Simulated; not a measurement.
# PrO3Ba, r2SCAN +U: a self-consistent calculation at fixed positions

Program: an electronic-structure code (development build), plane waves with its own PAW datasets. The cell is a known structure type with other elements put in, at an estimated volume. It was generated, and needn't be a real material.

## Input

Lengths are in Å, energies in eV and positions fractional. Keys for the starting density, mixing and convergence are left out.

```yaml
crystal:
  lattice:
    - [4.47036704, 0.0, 0.0]
    - [0.0, 4.47036704, 0.0]
    - [0.0, 0.0, 4.47036704]
  atoms:
    - { symbol: Pr, position: [0.0, 0.0, 0.0], spin: 1.0 }
    - { symbol: O, position: [0.5, 0.0, 0.0] }
    - { symbol: O, position: [0.0, 0.5, 0.0] }
    - { symbol: O, position: [0.0, 0.0, 0.5] }
    - { symbol: Ba, position: [0.5, 0.5, 0.5] }
kpoints:
  mp_grid: { grid: [4, 4, 4], shift: [0.5, 0.5, 0.5] }
magnetization:
  spin_polarized: true
scf:
  occupations: { method: fermi_dirac }
  lower_state_search: "off"
hamiltonian:
  pseudopotentials: { kind: paw }
  xc: r2scan
  hubbard:
    projectors: all-electron-ortho-atomic
    sites: [{ species: Pr, l: f, u_eff: 6.07 }]
basis:
  ecutwfc: 500
```

## Result

- Free energy: -14625.0442 eV per cell, -2925.0088 eV per atom (its zero depends on the PAW datasets)
- Energy extrapolated to zero smearing: -14625.0442 eV per cell
- Valence electrons: 41
- k-points at the start of the run: 4
- Spin: collinear
- Total spin moment of the cell: about 1.0 μB

Electrons near each atom are the smooth valence density's integral over a sphere (radii in Å: Pr 1.40, O 0.95, Ba 1.40). The spheres may overlap, only waves up to 11 Å⁻¹ are summed, and the values aren't ionic charges. The spin moments are the program's own, from other spheres that don't overlap.

| Atom | Electrons | Spin moment, μB |
|---|---|---|
| Pr 1 | 10.54 | 1.12 |
| O 2 | 5.68 | -0.07 |
| O 3 | 5.68 | -0.07 |
| O 4 | 5.68 | -0.07 |
| Ba 5 | 7.27 | 0.00 |

Eigenvalues of the Hubbard occupation matrices (spin up; spin down):

- Pr 1 4f: 0.02 0.02 0.02 0.14 0.14 0.14 1.00; 0.00 0.02 0.02 0.02 0.07 0.07 0.07

Long-wave Fourier components of the smooth valence density, as the integral over the cell of the density times exp(-iG·r), in electrons:

| h k l | d, Å | Re | Im |
|---|---|---|---|
| 0 0 1 | 4.470 | 8.05 | 0.00 |
| 0 1 0 | 4.470 | 8.05 | 0.00 |
| 1 0 0 | 4.470 | 8.05 | 0.00 |
| 0 1 1 | 3.161 | 4.84 | 0.00 |
| 0 1 -1 | 3.161 | 4.84 | 0.00 |
| 1 0 1 | 3.161 | 4.84 | 0.00 |
| 1 0 -1 | 3.161 | 4.84 | 0.00 |
| 1 1 0 | 3.161 | 4.84 | 0.00 |
| 1 -1 0 | 3.161 | 4.84 | 0.00 |
| 1 1 1 | 2.581 | -10.4 | 0.00 |
| 1 1 -1 | 2.581 | -10.4 | 0.00 |
| 1 -1 1 | 2.581 | -10.4 | 0.00 |
| 1 -1 -1 | 2.581 | -10.4 | 0.00 |
| 0 0 2 | 2.235 | 15.2 | 0.00 |

This state isn't known to be the ground state. An open f shell has many self-consistent states, and a run often ends in a higher one.
